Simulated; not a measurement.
# Rh4Au2Rb2Na4, PBE: a self-consistent calculation at fixed positions

Program: an electronic-structure code (development build), plane waves with its own PAW datasets. The cell is a known structure type with other elements put in, at an estimated volume. It was generated, and needn't be a real material.

## Input

Lengths are in Å, energies in eV and positions fractional. Keys for the starting density, mixing and convergence are left out.

```yaml
crystal:
  lattice:
    - [10.369066, 0.0, 0.0]
    - [0.0, 5.838893, 0.0]
    - [0.0, 0.0, 4.268116]
  atoms:
    - { symbol: Rh, position: [0.6563, 0.2745, 0.5] }
    - { symbol: Rh, position: [0.3437, 0.7255, 0.5] }
    - { symbol: Rh, position: [0.1563, 0.2255, 0.0] }
    - { symbol: Rh, position: [0.8437, 0.7745, 0.0] }
    - { symbol: Au, position: [0.5, 0.5, 0.5] }
    - { symbol: Au, position: [0.0, 0.0, 0.0] }
    - { symbol: Rb, position: [0.5, 0.0, 0.0] }
    - { symbol: Rb, position: [0.0, 0.5, 0.5] }
    - { symbol: Na, position: [0.73, 0.4211, 0.0] }
    - { symbol: Na, position: [0.27, 0.5789, 0.0] }
    - { symbol: Na, position: [0.23, 0.0789, 0.5] }
    - { symbol: Na, position: [0.77, 0.9211, 0.5] }
kpoints:
  mp_grid: { grid: [2, 3, 4], shift: [0.5, 0.5, 0.5] }
magnetization:
  spin_polarized: false
scf:
  occupations: { method: fermi_dirac }
  lower_state_search: "off"
hamiltonian:
  pseudopotentials: { kind: paw }
  xc: pbe
basis:
  ecutwfc: 420
```

## Result

- Free energy: -64370.9389 eV per cell, -5364.2449 eV per atom (its zero depends on the PAW datasets)
- Energy extrapolated to zero smearing: -64370.6718 eV per cell
- Valence electrons: 160
- k-points at the start of the run: 4
- Spin: not polarised

Electrons near each atom are the smooth valence density's integral over a sphere (radii in Å: Rh 1.40, Au 1.40, Rb 1.40, Na 1.40). The spheres may overlap, only waves up to 11 Å⁻¹ are summed, and the values aren't ionic charges.

| Atom | Electrons |
|---|---|
| Rh 1 | 16.80 |
| Rh 2 | 16.80 |
| Rh 3 | 16.80 |
| Rh 4 | 16.80 |
| Au 5 | 18.77 |
| Au 6 | 18.77 |
| Rb 7 | 7.54 |
| Rb 8 | 7.54 |
| Na 9 | 8.79 |
| Na 10 | 8.79 |
| Na 11 | 8.79 |
| Na 12 | 8.79 |

Long-wave Fourier components of the smooth valence density, as its integral over the cell times exp(-iG·r), in electrons:

| h k l | d, Å | Re | Im |
|---|---|---|---|
| 2 0 0 | 5.184 | -7.61 | 0.00 |
| 1 1 0 | 5.088 | 26.9 | 0.00 |
| 1 -1 0 | 5.088 | 26.9 | 0.00 |
| 1 0 1 | 3.947 | 42.4 | 0.00 |
| 1 0 -1 | 3.947 | 42.4 | 0.00 |
| 2 1 0 | 3.877 | -50.5 | 0.00 |
| 2 -1 0 | 3.877 | 50.5 | 0.00 |
| 0 1 1 | 3.446 | 18.7 | 0.00 |
| 0 1 -1 | 3.446 | 18.7 | 0.00 |
| 1 1 1 | 3.270 | -24.8 | 0.00 |
| 1 1 -1 | 3.270 | -24.8 | 0.00 |
| 1 -1 1 | 3.270 | 24.8 | 0.00 |
| 1 -1 -1 | 3.270 | 24.8 | 0.00 |
| 3 1 0 | 2.974 | -0.05 | 0.00 |

This state isn't known to be the ground state.
